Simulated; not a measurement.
# F6PdZn, r2SCAN with spin-orbit coupling: a self-consistent calculation at fixed positions

Program: an electronic-structure code (development build), plane waves with its own PAW datasets. The cell matches entry 1537400 of the Crystallography Open Database, at 1.028 times its volume per atom.

## Input

Lengths are in Å, energies in eV and positions fractional. Keys for the starting density, mixing and convergence are left out.

```yaml
crystal:
  lattice:
    - [2.497592, 4.32595, 0.0]
    - [-2.497592, 4.32595, 0.0]
    - [0.0, -2.883966, 4.604984]
  atoms:
    - { symbol: F, position: [0.244, 0.624, 0.775] }
    - { symbol: F, position: [0.907, 0.244, 0.775] }
    - { symbol: F, position: [0.624, 0.907, 0.775] }
    - { symbol: F, position: [0.756, 0.376, 0.225] }
    - { symbol: F, position: [0.093, 0.756, 0.225] }
    - { symbol: F, position: [0.376, 0.093, 0.225] }
    - { symbol: Pd, position: [0.0, 0.0, 0.0], spin: 1, spin_axis: [0.0, -0.53077, 0.84751] }
    - { symbol: Zn, position: [0.5, 0.5, 0.5] }
kpoints:
  mp_grid: { grid: [4, 4, 4], shift: [0.0, 0.0, 0.0] }
magnetization:
  noncollinear: true
  spin_orbit: true
scf:
  occupations: { method: fermi_dirac }
hamiltonian:
  pseudopotentials: { kind: paw_fr }
  xc: r2scan
basis:
  ecutwfc: 500
```

## Result

- Free energy: -15157.6365 eV per cell, -1894.7046 eV per atom (its zero depends on the PAW datasets)
- Energy extrapolated to zero smearing: -15157.6365 eV per cell
- Valence electrons: 72
- k-points at the start of the run: 36
- Spin: spinor wavefunctions, with every site's spin moment under 0.01 μB

Electrons near each atom are the smooth valence density's integral over a sphere (radii in Å: F 0.96, Pd 1.40, Zn 1.40). The spheres may overlap, only waves up to 11 Å⁻¹ are summed, and the values aren't ionic charges.

| Atom | Electrons |
|---|---|
| F 1 | 6.76 |
| F 2 | 6.76 |
| F 3 | 6.76 |
| F 4 | 6.76 |
| F 5 | 6.76 |
| F 6 | 6.76 |
| Pd 7 | 18.59 |
| Zn 8 | 11.13 |

Long-wave Fourier components of the smooth valence density, as its integral over the cell times exp(-iG·r), in electrons:

| h k l | d, Å | Re | Im |
|---|---|---|---|
| 0 0 1 | 4.605 | 10.4 | 0.00 |
| 0 1 0 | 4.128 | 6.12 | 0.00 |
| 1 0 0 | 4.128 | 6.12 | 0.00 |
| 1 1 -1 | 4.128 | 6.12 | 0.00 |
| 0 1 -1 | 3.666 | 25.1 | 0.00 |
| 1 0 -1 | 3.666 | 25.1 | 0.00 |
| 1 1 0 | 3.666 | 25.1 | 0.00 |
| 0 1 1 | 2.699 | 15.9 | 0.00 |
| 1 0 1 | 2.699 | 15.9 | 0.00 |
| 1 1 -2 | 2.699 | 15.9 | 0.00 |
| 1 -1 0 | 2.498 | 3.10 | 0.00 |
| 1 2 -1 | 2.498 | 3.10 | 0.00 |
| 2 1 -1 | 2.498 | 3.10 | 0.00 |
| 0 1 -2 | 2.329 | 0.98 | 0.00 |

This state isn't known to be the ground state.
